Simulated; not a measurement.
# Be3Cu3, PBEsol: a self-consistent calculation at fixed positions

Program: an electronic-structure code (development build), plane waves with its own PAW datasets. The cell is a slab in vacuum. It was generated, and needn't be a real material.

## Input

Lengths are in Å, energies in eV and positions fractional. Keys for the starting density, mixing and convergence are left out.

```yaml
crystal:
  lattice:
    - [2.644712, 0.0, 0.0]
    - [-0.008153, -2.670783, 0.0]
    - [0.0, 0.0, 20.564176]
  atoms:
    - { symbol: Be, position: [0.99185, 0.001862, 0.035611] }
    - { symbol: Be, position: [0.043689, 0.97615, 0.156786] }
    - { symbol: Be, position: [0.975893, 0.970471, 0.29448] }
    - { symbol: Cu, position: [0.5756, 0.55719, 0.099207] }
    - { symbol: Cu, position: [0.53511, 0.486699, 0.232678] }
    - { symbol: Cu, position: [0.46814, 0.499563, 0.36652] }
kpoints:
  mp_grid: { grid: [7, 7, 1], shift: [0.5, 0.0, 0.0] }
magnetization:
  spin_polarized: false
scf:
  occupations: { method: fermi_dirac }
  lower_state_search: "off"
hamiltonian:
  pseudopotentials: { kind: paw }
  xc: pbesol
basis:
  ecutwfc: 420
```

## Result

- Free energy: -20035.6895 eV per cell, -3339.2816 eV per atom (its zero depends on the PAW datasets)
- Energy extrapolated to zero smearing: -20035.6616 eV per cell
- Valence electrons: 63
- k-points at the start of the run: 25
- Spin: not polarised

Electrons near each atom are the smooth valence density's integral over a sphere (radii in Å: Be 1.31, Cu 1.40). The spheres may overlap, only waves up to 11 Å⁻¹ are summed, and the values aren't ionic charges.

| Atom | Electrons |
|---|---|
| Be 1 | 1.84 |
| Be 2 | 2.37 |
| Be 3 | 2.21 |
| Cu 4 | 19.23 |
| Cu 5 | 18.99 |
| Cu 6 | 18.51 |

Long-wave Fourier components of the smooth valence density, as the integral over the cell of the density times exp(-iG·r), in electrons:

| h k l | d, Å | Re | Im |
|---|---|---|---|
| 0 0 1 | 20.564 | 7.19 | -47.8 |
| 0 0 2 | 10.282 | -14.8 | -4.63 |
| 0 0 3 | 6.855 | 4.32 | -10.9 |
| 0 0 4 | 5.141 | -14.5 | -8.09 |
| 0 0 5 | 4.113 | -0.27 | -0.28 |
| 0 0 6 | 3.427 | -19.1 | -15.0 |
| 0 0 7 | 2.938 | -27.3 | 28.6 |
| 0 1 0 | 2.671 | -39.1 | 3.85 |
| 0 1 1 | 2.648 | -0.59 | 34.2 |
| 0 1 -1 | 2.648 | -4.21 | -26.5 |
| 1 0 0 | 2.645 | -37.7 | 6.56 |
| 1 0 1 | 2.623 | 2.55 | 36.5 |
| 1 0 -1 | 2.623 | -6.62 | -22.2 |
| 0 1 2 | 2.585 | 14.7 | 3.69 |

This state isn't known to be the ground state.
